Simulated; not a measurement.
# Cd2I4, PBE: a self-consistent calculation at fixed positions

Program: an electronic-structure code (development build), plane waves with its own PAW datasets. The cell is strained, with displaced atoms. It was generated, and needn't be a real material.

## Input

Lengths are in Å, energies in eV and positions fractional. Keys for the starting density, mixing and convergence are left out.

```yaml
crystal:
  lattice:
    - [4.321639, 0.002063, 0.044408]
    - [-2.159032, 3.679009, -0.029069]
    - [0.143175, -0.025556, 13.847023]
  atoms:
    - { symbol: Cd, position: [0.360871, 0.671557, 0.003295] }
    - { symbol: Cd, position: [0.671338, 0.339477, 0.49323] }
    - { symbol: I, position: [0.275836, 0.666097, 0.377002] }
    - { symbol: I, position: [0.713561, 0.33171, 0.87377] }
    - { symbol: I, position: [0.079244, 0.020936, 0.635655] }
    - { symbol: I, position: [0.091349, 0.008119, 0.129116] }
kpoints:
  mp_grid: { grid: [5, 5, 2], shift: [0.5, 0.0, 0.0] }
magnetization:
  spin_polarized: false
scf:
  occupations: { method: fermi_dirac }
  lower_state_search: "off"
hamiltonian:
  pseudopotentials: { kind: paw }
  xc: pbe
basis:
  ecutwfc: 420
```

## Result

- Free energy: -46563.7796 eV per cell, -7760.6299 eV per atom (its zero depends on the PAW datasets)
- Energy extrapolated to zero smearing: -46563.7796 eV per cell
- Valence electrons: 108
- k-points at the start of the run: 26
- Spin: not polarised

Electrons near each atom are the smooth valence density's integral over a sphere (radii in Å: Cd 1.40, I 1.40). The spheres may overlap, only waves up to 11 Å⁻¹ are summed, and the values aren't ionic charges.

| Atom | Electrons |
|---|---|
| Cd 1 | 18.55 |
| Cd 2 | 18.57 |
| I 3 | 15.11 |
| I 4 | 15.07 |
| I 5 | 15.06 |
| I 6 | 15.09 |

Long-wave Fourier components of the smooth valence density, as its integral over the cell times exp(-iG·r), in electrons:

| h k l | d, Å | Re | Im |
|---|---|---|---|
| 0 0 1 | 13.845 | 0.28 | -0.51 |
| 0 0 2 | 6.922 | 33.7 | 0.88 |
| 0 0 3 | 4.615 | 0.53 | -4.95 |
| 1 0 0 | 3.728 | -1.07 | -10.6 |
| 1 -1 0 | 3.725 | -9.62 | -9.84 |
| 0 1 0 | 3.680 | -3.40 | -1.71 |
| 1 -1 1 | 3.615 | 11.4 | 16.1 |
| 1 0 1 | 3.614 | -19.2 | -8.45 |
| 1 0 -1 | 3.585 | 13.1 | -9.56 |
| 1 -1 -1 | 3.579 | -7.36 | 13.3 |
| 0 1 -1 | 3.560 | -13.1 | 11.2 |
| 0 1 1 | 3.553 | 16.0 | 12.7 |
| 0 0 4 | 3.461 | -15.8 | 5.66 |
| 1 -1 2 | 3.307 | -21.5 | -34.5 |

This state isn't known to be the ground state.
